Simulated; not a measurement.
# ZrCd2Cl6, PBE with spin-orbit coupling: a self-consistent calculation at fixed positions

Program: an electronic-structure code (development build), plane waves with its own PAW datasets. The cell is a known structure type with other elements put in, at an estimated volume. It was generated, and needn't be a real material.

## Input

Lengths are in Å, energies in eV and positions fractional. Keys for the starting density, mixing and convergence are left out.

```yaml
crystal:
  lattice:
    - [0.0, 4.767776, 4.767776]
    - [4.767776, 0.0, 4.767776]
    - [4.767776, 4.767776, 0.0]
  atoms:
    - { symbol: Zr, position: [0.0, 0.0, 0.0] }
    - { symbol: Cd, position: [0.25, 0.25, 0.25] }
    - { symbol: Cd, position: [0.75, 0.75, 0.75] }
    - { symbol: Cl, position: [0.76, 0.24, 0.24] }
    - { symbol: Cl, position: [0.24, 0.76, 0.24] }
    - { symbol: Cl, position: [0.24, 0.76, 0.76] }
    - { symbol: Cl, position: [0.76, 0.24, 0.76] }
    - { symbol: Cl, position: [0.24, 0.24, 0.76] }
    - { symbol: Cl, position: [0.76, 0.76, 0.24] }
kpoints:
  mp_grid: { grid: [3, 3, 3], shift: [0.0, 0.0, 0.0] }
magnetization:
  noncollinear: true
  spin_orbit: true
scf:
  occupations: { method: methfessel_paxton, width: 0.0259 }
hamiltonian:
  pseudopotentials: { kind: paw_fr }
  xc: pbe
basis:
  ecutwfc: 420
```

## Result

- Free energy: -27184.2867 eV per cell, -3020.4763 eV per atom (its zero depends on the PAW datasets)
- Energy extrapolated to zero smearing: -27184.2863 eV per cell
- Valence electrons: 94
- k-points at the start of the run: 4
- Spin: spinor wavefunctions, with every site's spin moment under 0.01 μB

Electrons near each atom are the smooth valence density's integral over a sphere (radii in Å: Zr 1.40, Cd 1.40, Cl 1.28). The spheres may overlap, only waves up to 11 Å⁻¹ are summed, and the values aren't ionic charges.

| Atom | Electrons |
|---|---|
| Zr 1 | 10.74 |
| Cd 2 | 18.40 |
| Cd 3 | 18.40 |
| Cl 4 | 6.31 |
| Cl 5 | 6.31 |
| Cl 6 | 6.31 |
| Cl 7 | 6.31 |
| Cl 8 | 6.31 |
| Cl 9 | 6.31 |

Long-wave Fourier components of the smooth valence density, as its integral over the cell times exp(-iG·r), in electrons:

| h k l | d, Å | Re | Im |
|---|---|---|---|
| 0 0 1 | 5.505 | 11.5 | 0.00 |
| 0 1 0 | 5.505 | 11.5 | 0.00 |
| 1 0 0 | 5.505 | 11.5 | 0.00 |
| 1 1 1 | 5.505 | 11.5 | 0.00 |
| 0 1 1 | 4.768 | -13.9 | 0.00 |
| 1 0 1 | 4.768 | -13.9 | 0.00 |
| 1 1 0 | 4.768 | -13.9 | 0.00 |
| 0 1 -1 | 3.371 | 27.4 | 0.00 |
| 1 0 -1 | 3.371 | 27.4 | 0.00 |
| 1 1 2 | 3.371 | 27.4 | 0.00 |
| 1 2 1 | 3.371 | 27.4 | 0.00 |
| 1 -1 0 | 3.371 | 27.4 | 0.00 |
| 2 1 1 | 3.371 | 27.4 | 0.00 |
| 0 1 2 | 2.875 | 5.16 | 0.00 |

This state isn't known to be the ground state.
